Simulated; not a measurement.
# Os5Pd, PBE: a self-consistent calculation at fixed positions

Program: an electronic-structure code (development build), plane waves with its own PAW datasets. The cell is a known structure type with other elements put in, at an estimated volume. It was generated, and needn't be a real material.

## Input

Lengths are in Å, energies in eV and positions fractional. Keys for the starting density, mixing and convergence are left out.

```yaml
crystal:
  lattice:
    - [5.036095, 0.0, 0.0]
    - [-2.518048, 4.361388, 0.0]
    - [0.0, 0.0, 4.01233]
  atoms:
    - { symbol: Os, position: [0.5, 0.0, 0.5] }
    - { symbol: Os, position: [0.5, 0.5, 0.5] }
    - { symbol: Os, position: [0.0, 0.5, 0.5] }
    - { symbol: Pd, position: [0.0, 0.0, 0.0] }
    - { symbol: Os, position: [0.3333, 0.6667, 0.0] }
    - { symbol: Os, position: [0.6666, 0.3333, 0.0] }
kpoints:
  mp_grid: { grid: [4, 4, 5], shift: [0.0, 0.0, 0.5] }
magnetization:
  spin_polarized: false
scf:
  occupations: { method: methfessel_paxton, width: 0.0206 }
  lower_state_search: "off"
hamiltonian:
  pseudopotentials: { kind: paw }
  xc: pbe
basis:
  ecutwfc: 420
```

## Result

- Free energy: -63887.6986 eV per cell, -10647.9498 eV per atom (its zero depends on the PAW datasets)
- Energy extrapolated to zero smearing: -63887.6986 eV per cell
- Valence electrons: 98
- k-points at the start of the run: 21
- Spin: not polarised

Electrons near each atom are the smooth valence density's integral over a sphere (radii in Å: Os 1.40, Pd 1.40). The spheres may overlap, only waves up to 11 Å⁻¹ are summed, and the values aren't ionic charges.

| Atom | Electrons |
|---|---|
| Os 1 | 15.65 |
| Os 2 | 15.65 |
| Os 3 | 15.65 |
| Pd 4 | 17.17 |
| Os 5 | 15.50 |
| Os 6 | 15.50 |

Long-wave Fourier components of the smooth valence density, as its integral over the cell times exp(-iG·r), in electrons:

| h k l | d, Å | Re | Im |
|---|---|---|---|
| 0 1 0 | 4.361 | -9.54 | 0.00 |
| 1 0 0 | 4.361 | -9.54 | 0.00 |
| 1 -1 0 | 4.361 | -9.54 | 0.00 |
| 0 0 1 | 4.012 | 2.43 | 0.00 |
| 0 1 1 | 2.953 | 11.5 | 0.00 |
| 0 1 -1 | 2.953 | 11.5 | 0.00 |
| 1 0 1 | 2.953 | 11.5 | 0.00 |
| 1 0 -1 | 2.953 | 11.5 | 0.00 |
| 1 -1 1 | 2.953 | 11.5 | 0.00 |
| 1 -1 -1 | 2.953 | 11.5 | 0.00 |
| 1 1 0 | 2.518 | 17.4 | 0.00 |
| 1 -2 0 | 2.518 | 17.4 | 0.00 |
| 2 -1 0 | 2.518 | 17.4 | 0.01 |
| 0 2 0 | 2.181 | 20.4 | 0.00 |

This state isn't known to be the ground state.
